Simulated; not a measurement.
# PtCdC6N6, a composed functional: a self-consistent calculation at fixed positions

Program: an electronic-structure code (development build), plane waves with its own PAW datasets. The cell matches entry 4100923 of the Crystallography Open Database, at 1.000 times its volume per atom.

## Input

Lengths are in Å, energies in eV and positions fractional. Keys for the starting density, mixing and convergence are left out.

```yaml
crystal:
  lattice:
    - [0.0, 5.47305, 5.47305]
    - [5.47305, 0.0, 5.47305]
    - [5.47305, 5.47305, 0.0]
  atoms:
    - { symbol: Pt, position: [0.0, 0.0, 0.0] }
    - { symbol: Cd, position: [0.5, 0.5, 0.5] }
    - { symbol: C, position: [0.8144, 0.1856, 0.8144] }
    - { symbol: C, position: [0.8144, 0.1856, 0.1856] }
    - { symbol: C, position: [0.1856, 0.8144, 0.1856] }
    - { symbol: C, position: [0.1856, 0.8144, 0.8144] }
    - { symbol: C, position: [0.8144, 0.8144, 0.1856] }
    - { symbol: C, position: [0.1856, 0.1856, 0.8144] }
    - { symbol: "N", position: [0.7142, 0.2858, 0.7142] }
    - { symbol: "N", position: [0.7142, 0.2858, 0.2858] }
    - { symbol: "N", position: [0.2858, 0.7142, 0.2858] }
    - { symbol: "N", position: [0.2858, 0.7142, 0.7142] }
    - { symbol: "N", position: [0.7142, 0.7142, 0.2858] }
    - { symbol: "N", position: [0.2858, 0.2858, 0.7142] }
kpoints:
  mp_grid: { grid: [3, 3, 3], shift: [0.0, 0.0, 0.0] }
magnetization:
  spin_polarized: false
scf:
  occupations: { method: fermi_dirac }
  lower_state_search: "off"
hamiltonian:
  pseudopotentials: { kind: paw }
  xc: { exchange: rpw86, correlation: none }
basis:
  ecutwfc: 420
```

## Result

- Free energy: -24486.6406 eV per cell, -1749.0458 eV per atom (its zero depends on the PAW datasets)
- Energy extrapolated to zero smearing: -24486.6406 eV per cell
- Valence electrons: 92
- k-points at the start of the run: 4
- Spin: not polarised

Electrons near each atom are the smooth valence density's integral over a sphere (radii in Å: Pt 1.40, Cd 1.40, C 1.06, N 1.02). The spheres may overlap, only waves up to 11 Å⁻¹ are summed, and the values aren't ionic charges.

| Atom | Electrons |
|---|---|
| Pt 1 | 17.61 |
| Cd 2 | 18.58 |
| C 3 | 4.93 |
| C 4 | 4.93 |
| C 5 | 4.93 |
| C 6 | 4.93 |
| C 7 | 4.93 |
| C 8 | 4.93 |
| N 9 | 5.46 |
| N 10 | 5.46 |
| N 11 | 5.46 |
| N 12 | 5.46 |
| N 13 | 5.46 |
| N 14 | 5.46 |

Long-wave Fourier components of the smooth valence density, as its integral over the cell times exp(-iG·r), in electrons:

| h k l | d, Å | Re | Im |
|---|---|---|---|
| 0 0 1 | 6.320 | -0.25 | 0.00 |
| 0 1 0 | 6.320 | -0.25 | 0.00 |
| 1 0 0 | 6.320 | -0.25 | 0.00 |
| 1 1 1 | 6.320 | -0.25 | 0.00 |
| 0 1 1 | 5.473 | 50.8 | 0.00 |
| 1 0 1 | 5.473 | 50.8 | 0.00 |
| 1 1 0 | 5.473 | 50.8 | 0.00 |
| 0 1 -1 | 3.870 | 19.8 | 0.00 |
| 1 0 -1 | 3.870 | 19.8 | 0.00 |
| 1 1 2 | 3.870 | 19.8 | 0.00 |
| 1 -1 0 | 3.870 | 19.8 | 0.00 |
| 1 2 1 | 3.870 | 19.8 | 0.00 |
| 2 1 1 | 3.870 | 19.8 | 0.00 |
| 0 1 2 | 3.300 | -2.05 | 0.00 |

This state isn't known to be the ground state.
